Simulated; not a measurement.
# Pb2Bi2Br2O4, PBEsol: a self-consistent calculation at fixed positions

Program: an electronic-structure code (development build), plane waves with its own PAW datasets. The cell is a known structure type with other elements put in, at an estimated volume. It was generated, and needn't be a real material.

## Input

Lengths are in Å, energies in eV and positions fractional. Keys for the starting density, mixing and convergence are left out.

```yaml
crystal:
  lattice:
    - [-5.632121, 0.0, 0.0]
    - [0.0, -5.580074, 0.0]
    - [2.816061, 0.0, 6.218154]
  atoms:
    - { symbol: Pb, position: [0.385, 0.75, 0.77] }
    - { symbol: Pb, position: [0.615, 0.25, 0.23] }
    - { symbol: Bi, position: [0.09, 0.75, 0.18] }
    - { symbol: Bi, position: [0.91, 0.25, 0.82] }
    - { symbol: Br, position: [0.75, 0.75, 0.5] }
    - { symbol: Br, position: [0.25, 0.25, 0.5] }
    - { symbol: O, position: [0.75, 0.0, 0.0] }
    - { symbol: O, position: [0.25, 0.5, 0.0] }
    - { symbol: O, position: [0.25, 0.0, 0.0] }
    - { symbol: O, position: [0.75, 0.5, 0.0] }
kpoints:
  mp_grid: { grid: [4, 3, 3], shift: [0.5, 0.0, 0.0] }
magnetization:
  spin_polarized: false
scf:
  occupations: { method: fermi_dirac }
  lower_state_search: "off"
hamiltonian:
  pseudopotentials: { kind: paw }
  xc: pbesol
basis:
  ecutwfc: 420
```

## Result

- Free energy: -55712.0561 eV per cell, -5571.2056 eV per atom (its zero depends on the PAW datasets)
- Energy extrapolated to zero smearing: -55712.0561 eV per cell
- Valence electrons: 96
- k-points at the start of the run: 12
- Spin: not polarised

Electrons near each atom are the smooth valence density's integral over a sphere (radii in Å: Pb 1.40, Bi 1.40, Br 1.40, O 0.95). The spheres may overlap, only waves up to 11 Å⁻¹ are summed, and the values aren't ionic charges.

| Atom | Electrons |
|---|---|
| Pb 1 | 11.88 |
| Pb 2 | 11.88 |
| Bi 3 | 12.70 |
| Bi 4 | 12.70 |
| Br 5 | 6.07 |
| Br 6 | 6.07 |
| O 7 | 5.60 |
| O 8 | 5.60 |
| O 9 | 5.60 |
| O 10 | 5.60 |

Long-wave Fourier components of the smooth valence density, as the integral over the cell of the density times exp(-iG·r), in electrons:

| h k l | d, Å | Re | Im |
|---|---|---|---|
| 0 0 1 | 6.218 | 24.7 | 0.00 |
| 1 0 0 | 5.130 | 3.14 | 0.00 |
| 1 0 -1 | 5.130 | 3.14 | 0.00 |
| 0 1 1 | 4.153 | -0.71 | 0.00 |
| 0 1 -1 | 4.153 | 0.71 | 0.00 |
| 1 1 0 | 3.777 | 14.3 | 0.00 |
| 1 -1 0 | 3.777 | -14.3 | 0.00 |
| 1 1 -1 | 3.777 | -14.3 | 0.00 |
| 1 -1 -1 | 3.777 | 14.3 | 0.00 |
| 1 0 1 | 3.339 | 7.08 | 0.00 |
| 1 0 -2 | 3.339 | 7.08 | 0.00 |
| 0 0 2 | 3.109 | -0.92 | 0.00 |
| 1 1 1 | 2.865 | 31.7 | 0.00 |
| 1 1 -2 | 2.865 | -31.7 | 0.00 |

This state isn't known to be the ground state.
